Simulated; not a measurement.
# BiBa2Sb2, a composed functional: a self-consistent calculation at fixed positions

Program: an electronic-structure code (development build), plane waves with its own PAW datasets. The cell is a known structure type with other elements put in, at an estimated volume, with no exact symmetry. It was generated, and needn't be a real material.

## Input

Lengths are in Å, energies in eV and positions fractional. Keys for the starting density, mixing and convergence are left out.

```yaml
crystal:
  lattice:
    - [-2.46966034, 3.90039459, 5.02510006]
    - [4.80249336, 0.02570617, -0.08633835]
    - [2.51080896, 3.80639575, -4.93214408]
  atoms:
    - { symbol: Bi, position: [0.994693, 0.019122, 0.005564] }
    - { symbol: Ba, position: [0.702185, 0.23514, 0.275747] }
    - { symbol: Ba, position: [0.285035, 0.809744, 0.715247] }
    - { symbol: Sb, position: [0.67221, 0.484988, 0.723867] }
    - { symbol: Sb, position: [0.292285, 0.505689, 0.284918] }
kpoints:
  mp_grid: { grid: [3, 4, 3], shift: [0.0, 0.0, 0.5] }
magnetization:
  spin_polarized: false
scf:
  occupations: { method: fermi_dirac, width: 0.1324 }
  lower_state_search: "off"
hamiltonian:
  pseudopotentials: { kind: paw }
  xc:
    exchange: { pbe: { weight: 1.0, kappa: 0.826, mu: 0.2533 } }
    correlation: { pbe: { weight: 1.0, beta: 0.0873 } }
basis:
  ecutwfc: 420
```

## Result

- Free energy: -37408.9549 eV per cell, -7481.7910 eV per atom (its zero depends on the PAW datasets)
- Energy extrapolated to zero smearing: -37408.8750 eV per cell
- Valence electrons: 65
- k-points at the start of the run: 19
- Spin: not polarised

Electrons near each atom are the smooth valence density's integral over a sphere (radii in Å: Bi 1.40, Ba 1.40, Sb 1.40). The spheres may overlap, only waves up to 11 Å⁻¹ are summed, and the values aren't ionic charges.

| Atom | Electrons |
|---|---|
| Bi 1 | 12.78 |
| Ba 2 | 7.38 |
| Ba 3 | 7.39 |
| Sb 4 | 13.11 |
| Sb 5 | 13.11 |

Long-wave Fourier components of the smooth valence density, as its integral over the cell times exp(-iG·r), in electrons:

| h k l | d, Å | Re | Im |
|---|---|---|---|
| 1 0 0 | 6.145 | -0.74 | -0.80 |
| 0 0 1 | 6.001 | 4.86 | -0.36 |
| 1 0 -1 | 4.932 | 23.5 | 3.95 |
| 1 -1 -1 | 4.379 | -9.58 | -0.10 |
| 0 1 0 | 4.256 | -9.41 | -2.30 |
| 0 1 1 | 4.095 | 5.36 | -0.39 |
| 1 -1 0 | 4.053 | 6.63 | 0.23 |
| 1 0 1 | 3.852 | 1.82 | -0.86 |
| 2 -1 -1 | 3.200 | 23.6 | 5.10 |
| 1 -1 -2 | 3.179 | 16.3 | 2.87 |
| 1 1 0 | 3.123 | 22.3 | -0.23 |
| 2 0 0 | 3.073 | -11.0 | -2.89 |
| 0 1 -1 | 3.067 | 16.6 | -1.63 |
| 2 0 -1 | 3.051 | 3.23 | -1.30 |

This state isn't known to be the ground state.
